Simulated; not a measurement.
# Ir2P2Ba, r2SCAN +U: a self-consistent calculation at fixed positions

Program: an electronic-structure code (development build), plane waves with its own PAW datasets. The cell is a crystal's, with a point defect. It was generated, and needn't be a real material.

## Input

Lengths are in Å, energies in eV and positions fractional. Keys for the starting density, mixing and convergence are left out.

```yaml
crystal:
  lattice:
    - [-0.022987, 4.015387, 0.013507]
    - [3.996011, -0.022987, 0.034313]
    - [1.931852, 1.974683, -6.422017]
  atoms:
    - { symbol: Ir, position: [0.381392, 0.367081, 0.278649] }
    - { symbol: P, position: [0.636534, 0.650936, 0.749622] }
    - { symbol: P, position: [0.752168, 0.274349, 0.493373] }
    - { symbol: Ir, position: [0.285847, 0.73512, 0.517671] }
    - { symbol: Ba, position: [0.98799, 0.959586, 0.012223] }
kpoints:
  mp_grid: { grid: [5, 5, 3], shift: [0.0, 0.0, 0.0] }
magnetization:
  spin_polarized: false
scf:
  occupations: { method: fermi_dirac }
  lower_state_search: "off"
hamiltonian:
  pseudopotentials: { kind: paw }
  xc: r2scan
  hubbard:
    projectors: all-electron-ortho-atomic
    sites: [{ species: Ir, l: d, u_eff: 2.47 }]
basis:
  ecutwfc: 500
```

## Result

- Free energy: -31376.5023 eV per cell, -6275.3005 eV per atom (its zero depends on the PAW datasets)
- Energy extrapolated to zero smearing: -31376.4432 eV per cell
- Valence electrons: 54
- k-points at the start of the run: 38
- Spin: not polarised

Electrons near each atom are the smooth valence density's integral over a sphere (radii in Å: Ir 1.40, P 1.39, Ba 1.40). The spheres may overlap, only waves up to 11 Å⁻¹ are summed, and the values aren't ionic charges.

| Atom | Electrons |
|---|---|
| Ir 1 | 16.24 |
| P 2 | 4.52 |
| P 3 | 4.58 |
| Ir 4 | 16.15 |
| Ba 5 | 7.42 |

Eigenvalues of the Hubbard occupation matrices (for one spin):

- Ir 1 5d: 0.76 0.83 0.85 0.87 0.91
- Ir 4 5d: 0.73 0.80 0.84 0.85 0.87

Long-wave Fourier components of the smooth valence density, as the integral over the cell of the density times exp(-iG·r), in electrons:

| h k l | d, Å | Re | Im |
|---|---|---|---|
| 0 0 1 | 6.445 | -14.0 | -9.95 |
| 1 0 0 | 3.841 | -8.51 | -15.2 |
| 0 1 0 | 3.835 | -6.48 | 3.94 |
| 1 0 1 | 3.826 | 0.48 | 17.5 |
| 0 1 1 | 3.798 | -4.65 | -0.57 |
| 0 0 2 | 3.223 | 4.04 | 0.96 |
| 0 1 -1 | 2.951 | 15.2 | -11.2 |
| 1 0 -1 | 2.944 | 13.3 | 3.78 |
| 1 0 2 | 2.924 | 8.93 | -5.03 |
| 0 1 2 | 2.901 | 13.8 | 11.5 |
| 1 -1 0 | 2.849 | 3.54 | 1.55 |
| 1 1 1 | 2.816 | 3.06 | 1.22 |
| 1 -1 1 | 2.613 | 9.00 | -11.2 |
| 1 -1 -1 | 2.598 | 11.4 | 5.43 |

This state isn't known to be the ground state.
